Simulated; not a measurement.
# TmGa3, r2SCAN: a self-consistent calculation at fixed positions

Program: an electronic-structure code (development build), plane waves with its own PAW datasets. The cell is strained, with displaced atoms. It was generated, and needn't be a real material.

## Input

Lengths are in Å, energies in eV and positions fractional. Keys for the starting density, mixing and convergence are left out.

```yaml
crystal:
  lattice:
    - [4.196963, -0.029862, -0.132429]
    - [-0.029862, 4.230504, -0.130573]
    - [-0.132429, -0.130573, 4.285878]
  atoms:
    - { symbol: Tm, position: [0.999942, 0.96871, 0.989095] }
    - { symbol: Ga, position: [0.003665, 0.495667, 0.474596] }
    - { symbol: Ga, position: [0.526864, 0.99589, 0.52371] }
    - { symbol: Ga, position: [0.499263, 0.508352, 0.967175] }
kpoints:
  mp_grid: { grid: [4, 4, 4], shift: [0.0, 0.0, 0.0] }
magnetization:
  spin_polarized: false
scf:
  occupations: { method: tetrahedron }
  lower_state_search: standard
hamiltonian:
  pseudopotentials: { kind: paw }
  xc: r2scan
basis:
  ecutwfc: 500
```

## Result

- Free energy: -24294.3802 eV per cell, -6073.5950 eV per atom (its zero depends on the PAW datasets)
- Valence electrons: 62
- k-points at the start of the run: 36
- Spin: not polarised

Electrons near each atom are the smooth valence density's integral over a sphere (radii in Å: Tm 1.40, Ga 1.40). The spheres may overlap, only waves up to 11 Å⁻¹ are summed, and the values aren't ionic charges.

| Atom | Electrons |
|---|---|
| Tm 1 | 21.02 |
| Ga 2 | 11.99 |
| Ga 3 | 12.02 |
| Ga 4 | 12.02 |

Long-wave Fourier components of the smooth valence density, as its integral over the cell times exp(-iG·r), in electrons:

| h k l | d, Å | Re | Im |
|---|---|---|---|
| 0 0 1 | 4.273 | 7.98 | 3.35 |
| 0 1 0 | 4.224 | 7.61 | 4.19 |
| 1 0 0 | 4.190 | 8.07 | 1.50 |
| 0 1 -1 | 3.102 | 7.02 | 1.59 |
| 1 0 -1 | 3.091 | 7.07 | 2.26 |
| 1 -1 0 | 3.001 | 6.47 | -0.32 |
| 1 1 0 | 2.950 | 6.31 | 3.89 |
| 0 1 1 | 2.915 | 5.93 | 5.47 |
| 1 0 1 | 2.902 | 6.24 | -4.81 |
| 1 1 -1 | 2.534 | 38.2 | -1.48 |
| 1 -1 -1 | 2.457 | 37.1 | -6.83 |
| 1 -1 1 | 2.454 | 36.9 | -1.49 |
| 1 1 1 | 2.334 | 35.5 | 3.70 |
| 0 0 2 | 2.137 | 32.7 | 4.76 |

This state isn't known to be the ground state.
